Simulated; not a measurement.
# I2Ba2H2, BLYP: a self-consistent calculation at fixed positions

Program: an electronic-structure code (development build), plane waves with its own PAW datasets. The cell is strained, with displaced atoms. It was generated, and needn't be a real material.

## Input

Lengths are in Å, energies in eV and positions fractional. Keys for the starting density, mixing and convergence are left out.

```yaml
crystal:
  lattice:
    - [4.512201, 0.121369, -0.026643]
    - [0.121369, 4.611554, 0.018274]
    - [-0.043795, 0.030039, 7.612551]
  atoms:
    - { symbol: I, position: [0.238202, 0.278548, 0.649448] }
    - { symbol: I, position: [0.764877, 0.761896, 0.350611] }
    - { symbol: Ba, position: [0.227446, 0.253538, 0.159932] }
    - { symbol: Ba, position: [0.760267, 0.789866, 0.79691] }
    - { symbol: H, position: [0.763419, 0.261074, 0.994427] }
    - { symbol: H, position: [0.278527, 0.778089, 0.00338] }
kpoints:
  mp_grid: { grid: [4, 4, 3], shift: [0.0, 0.0, 0.0] }
magnetization:
  spin_polarized: false
scf:
  occupations: { method: fermi_dirac }
  lower_state_search: "off"
hamiltonian:
  pseudopotentials: { kind: paw }
  xc: blyp
basis:
  ecutwfc: 420
```

## Result

- Free energy: -27036.7250 eV per cell, -4506.1208 eV per atom (its zero depends on the PAW datasets)
- Energy extrapolated to zero smearing: -27036.7250 eV per cell
- Valence electrons: 56
- k-points at the start of the run: 26
- Spin: not polarised

Electrons near each atom are the smooth valence density's integral over a sphere (radii in Å: I 1.40, Ba 1.40, H 0.66). The spheres may overlap, only waves up to 11 Å⁻¹ are summed, and the values aren't ionic charges.

| Atom | Electrons |
|---|---|
| I 1 | 15.23 |
| I 2 | 15.22 |
| Ba 3 | 7.38 |
| Ba 4 | 7.38 |
| H 5 | 0.67 |
| H 6 | 0.67 |

Long-wave Fourier components of the smooth valence density, as its integral over the cell times exp(-iG·r), in electrons:

| h k l | d, Å | Re | Im |
|---|---|---|---|
| 0 0 1 | 7.612 | -9.55 | 0.92 |
| 0 1 0 | 4.606 | 0.08 | -0.01 |
| 1 0 0 | 4.507 | 3.33 | 0.05 |
| 0 1 1 | 3.956 | 12.0 | -2.66 |
| 0 1 -1 | 3.926 | -9.65 | -0.20 |
| 1 0 -1 | 3.899 | -11.5 | -0.75 |
| 1 0 1 | 3.858 | 9.84 | -1.67 |
| 0 0 2 | 3.806 | -11.6 | -1.67 |
| 1 1 0 | 3.311 | -27.9 | 3.34 |
| 1 -1 0 | 3.139 | 26.3 | 3.75 |
| 1 1 -1 | 3.039 | 11.7 | -1.67 |
| 1 1 1 | 3.033 | 9.97 | -2.31 |
| 0 1 2 | 2.946 | -23.9 | 1.64 |
| 1 0 -2 | 2.925 | 22.8 | -1.19 |

This state isn't known to be the ground state.
